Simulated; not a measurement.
# Cs2Ni2Cl6, a composed functional: a self-consistent calculation at fixed positions

Program: an electronic-structure code (development build), plane waves with its own PAW datasets. The cell is a slab in vacuum. It was generated, and needn't be a real material.

## Input

Lengths are in Å, energies in eV and positions fractional. Keys for the starting density, mixing and convergence are left out.

```yaml
crystal:
  lattice:
    - [9.314315, 0.0, 0.0]
    - [0.741443, 9.432742, 0.0]
    - [0.0, 0.0, 13.032475]
  atoms:
    - { symbol: Cs, position: [0.53546, 0.192973, 0.069917] }
    - { symbol: Cs, position: [0.022736, 0.354981, 0.197242] }
    - { symbol: Ni, position: [0.963787, 0.97289, 0.030272] }
    - { symbol: Ni, position: [0.769996, 0.768401, 0.147449] }
    - { symbol: Cl, position: [0.169658, 0.039304, 0.072455] }
    - { symbol: Cl, position: [0.025796, 0.732217, 0.087388] }
    - { symbol: Cl, position: [0.702146, 0.563137, 0.094345] }
    - { symbol: Cl, position: [0.361561, 0.527208, 0.194592] }
    - { symbol: Cl, position: [0.545243, 0.81451, 0.195637] }
    - { symbol: Cl, position: [0.83414, 0.996839, 0.198969] }
kpoints:
  mp_grid: { grid: [2, 2, 1], shift: [0.0, 0.0, 0.0] }
magnetization:
  spin_polarized: false
scf:
  occupations: { method: methfessel_paxton, width: 0.0308 }
  lower_state_search: "off"
hamiltonian:
  pseudopotentials: { kind: paw }
  xc: { exchange: { rpw86: 0.84, b88: 0.16 }, correlation: vwn5 }
basis:
  ecutwfc: 420
```

## Result

- Free energy: -30036.9818 eV per cell, -3003.6982 eV per atom (its zero depends on the PAW datasets)
- Energy extrapolated to zero smearing: -30036.9793 eV per cell
- Valence electrons: 96
- k-points at the start of the run: 4
- Spin: not polarised

Electrons near each atom are the smooth valence density's integral over a sphere (radii in Å: Cs 1.40, Ni 1.38, Cl 1.28). The spheres may overlap, only waves up to 11 Å⁻¹ are summed, and the values aren't ionic charges.

| Atom | Electrons |
|---|---|
| Cs 1 | 6.64 |
| Cs 2 | 6.65 |
| Ni 3 | 17.25 |
| Ni 4 | 17.44 |
| Cl 5 | 6.24 |
| Cl 6 | 6.14 |
| Cl 7 | 6.19 |
| Cl 8 | 6.08 |
| Cl 9 | 6.15 |
| Cl 10 | 6.18 |

Long-wave Fourier components of the smooth valence density, as its integral over the cell times exp(-iG·r), in electrons:

| h k l | d, Å | Re | Im |
|---|---|---|---|
| 0 0 1 | 13.033 | 62.4 | -58.6 |
| 0 1 0 | 9.433 | 19.1 | 22.0 |
| 1 0 0 | 9.286 | 19.4 | 23.3 |
| 0 1 1 | 7.641 | 35.6 | 10.4 |
| 0 1 -1 | 7.641 | 2.56 | 16.6 |
| 1 0 1 | 7.562 | 34.2 | 9.31 |
| 1 0 -1 | 7.562 | 1.18 | 20.0 |
| 1 1 0 | 6.893 | -1.38 | 11.1 |
| 0 0 2 | 6.516 | 4.22 | -59.2 |
| 1 -1 0 | 6.372 | 38.4 | 2.65 |
| 1 1 1 | 6.093 | 9.81 | 19.6 |
| 1 1 -1 | 6.093 | 0.86 | -1.36 |
| 1 -1 1 | 5.725 | 39.7 | -29.2 |
| 1 -1 -1 | 5.725 | 18.1 | 10.6 |

This state isn't known to be the ground state.
